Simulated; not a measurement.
# TiS2Li, PBE: a self-consistent calculation at fixed positions

Program: an electronic-structure code (development build), plane waves with its own PAW datasets. The cell is strained, with displaced atoms. It was generated, and needn't be a real material.

## Input

Lengths are in Å, energies in eV and positions fractional. Keys for the starting density, mixing and convergence are left out.

```yaml
crystal:
  lattice:
    - [3.330055, 0.006187, 0.003028]
    - [-1.659669, 2.878618, -0.009151]
    - [0.005064, -0.014747, 5.586651]
  atoms:
    - { symbol: Ti, position: [0.980881, 0.985549, 5.3e-05], spin: 1, spin_axis: [1.0, 0.0, 0.0] }
    - { symbol: S, position: [0.290213, 0.614557, 0.236804] }
    - { symbol: S, position: [0.656171, 0.350984, 0.738615] }
    - { symbol: Li, position: [0.070428, 0.04499, 0.497521] }
kpoints:
  mp_grid: { grid: [6, 6, 3], shift: [0.5, 0.5, 0.0] }
magnetization:
  noncollinear: true
  spin_orbit: false
  spin_spiral: { q: [-0.247, 0.331, -0.434] }
scf:
  occupations: { method: fermi_dirac }
hamiltonian:
  pseudopotentials: { kind: paw }
  xc: pbe
basis:
  ecutwfc: 420
```

## Result

- Free energy: -4513.4790 eV per cell, -1128.3698 eV per atom (its zero depends on the PAW datasets)
- Energy extrapolated to zero smearing: -4513.4496 eV per cell
- Valence electrons: 27
- k-points at the start of the run: 54
- Spin: spinor wavefunctions, with every site's spin moment under 0.01 μB

Electrons near each atom are the smooth valence density's integral over a sphere (radii in Å: Ti 1.40, S 1.32, Li 1.40). The spheres may overlap, only waves up to 11 Å⁻¹ are summed, and the values aren't ionic charges.

| Atom | Electrons |
|---|---|
| Ti 1 | 11.44 |
| S 2 | 5.68 |
| S 3 | 5.60 |
| Li 4 | 3.55 |

Long-wave Fourier components of the smooth valence density, as its integral over the cell times exp(-iG·r), in electrons:

| h k l | d, Å | Re | Im |
|---|---|---|---|
| 0 0 1 | 5.587 | 7.66 | -0.03 |
| 1 0 0 | 2.888 | 6.71 | -0.31 |
| 0 1 0 | 2.882 | 5.47 | -0.26 |
| 1 -1 0 | 2.879 | 6.95 | -0.21 |
| 0 0 2 | 2.793 | 3.99 | -0.69 |
| 1 0 -1 | 2.567 | 8.32 | 1.88 |
| 0 1 -1 | 2.567 | 1.81 | 1.00 |
| 1 0 1 | 2.564 | 1.31 | 0.61 |
| 1 -1 1 | 2.563 | 8.18 | 0.93 |
| 0 1 1 | 2.555 | 7.39 | 1.57 |
| 1 -1 -1 | 2.555 | 1.09 | 0.55 |
| 0 1 -2 | 2.011 | 7.33 | -0.07 |
| 1 -1 2 | 2.009 | 6.99 | 0.09 |
| 1 0 -2 | 2.009 | 6.85 | -0.09 |

This state isn't known to be the ground state.
